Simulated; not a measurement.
# O8Ga2Ni2, r2SCAN: a self-consistent calculation at fixed positions

Program: an electronic-structure code (development build), plane waves with its own PAW datasets. The cell is a known structure type with other elements put in, at an estimated volume. It was generated, and needn't be a real material.

## Input

Lengths are in Å, energies in eV and positions fractional. Keys for the starting density, mixing and convergence are left out.

```yaml
crystal:
  lattice:
    - [4.681475, 0.0, 0.0]
    - [0.0, 5.760249, 0.0]
    - [-0.000875, 0.0, 4.996965]
  atoms:
    - { symbol: O, position: [0.26, 0.38, 0.3] }
    - { symbol: O, position: [0.74, 0.38, 0.2] }
    - { symbol: O, position: [0.74, 0.62, 0.7] }
    - { symbol: O, position: [0.26, 0.62, 0.8] }
    - { symbol: O, position: [0.22, 0.11, 0.96] }
    - { symbol: O, position: [0.78, 0.11, 0.54] }
    - { symbol: O, position: [0.78, 0.89, 0.04] }
    - { symbol: O, position: [0.22, 0.89, 0.46] }
    - { symbol: Ga, position: [0.0, 0.18, 0.25] }
    - { symbol: Ga, position: [0.0, 0.82, 0.75] }
    - { symbol: Ni, position: [0.5, 0.653, 0.25] }
    - { symbol: Ni, position: [0.5, 0.347, 0.75] }
kpoints:
  mp_grid: { grid: [4, 3, 4], shift: [0.0, 0.5, 0.5] }
magnetization:
  spin_polarized: false
scf:
  occupations: { method: fermi_dirac }
  lower_state_search: "off"
hamiltonian:
  pseudopotentials: { kind: paw }
  xc: r2scan
basis:
  ecutwfc: 500
```

## Result

- Free energy: -23800.5508 eV per cell, -1983.3792 eV per atom (its zero depends on the PAW datasets)
- Energy extrapolated to zero smearing: -23800.3240 eV per cell
- Valence electrons: 110
- k-points at the start of the run: 16
- Spin: not polarised

Electrons near each atom are the smooth valence density's integral over a sphere (radii in Å: O 0.95, Ga 1.40, Ni 1.38). The spheres may overlap, only waves up to 11 Å⁻¹ are summed, and the values aren't ionic charges.

| Atom | Electrons |
|---|---|
| O 1 | 5.62 |
| O 2 | 5.62 |
| O 3 | 5.62 |
| O 4 | 5.62 |
| O 5 | 5.55 |
| O 6 | 5.55 |
| O 7 | 5.55 |
| O 8 | 5.55 |
| Ga 9 | 14.28 |
| Ga 10 | 14.28 |
| Ni 11 | 17.28 |
| Ni 12 | 17.28 |

Long-wave Fourier components of the smooth valence density, as its integral over the cell times exp(-iG·r), in electrons:

| h k l | d, Å | Re | Im |
|---|---|---|---|
| 0 1 0 | 5.760 | -7.96 | 0.00 |
| 1 0 0 | 4.681 | -7.05 | 0.00 |
| 0 1 1 | 3.775 | -3.76 | 0.00 |
| 0 1 -1 | 3.775 | 3.76 | 0.00 |
| 1 1 0 | 3.633 | 28.4 | 0.00 |
| 1 -1 0 | 3.633 | 28.4 | 0.00 |
| 1 1 -1 | 2.939 | 29.5 | 0.00 |
| 1 -1 -1 | 2.939 | -29.5 | 0.00 |
| 1 1 1 | 2.938 | -43.4 | 0.00 |
| 1 -1 1 | 2.938 | 43.4 | 0.00 |
| 0 2 0 | 2.880 | -15.9 | 0.00 |
| 0 0 2 | 2.498 | -39.5 | 0.00 |
| 0 2 1 | 2.495 | -17.1 | 0.00 |
| 0 2 -1 | 2.495 | 17.1 | 0.00 |

This state isn't known to be the ground state.
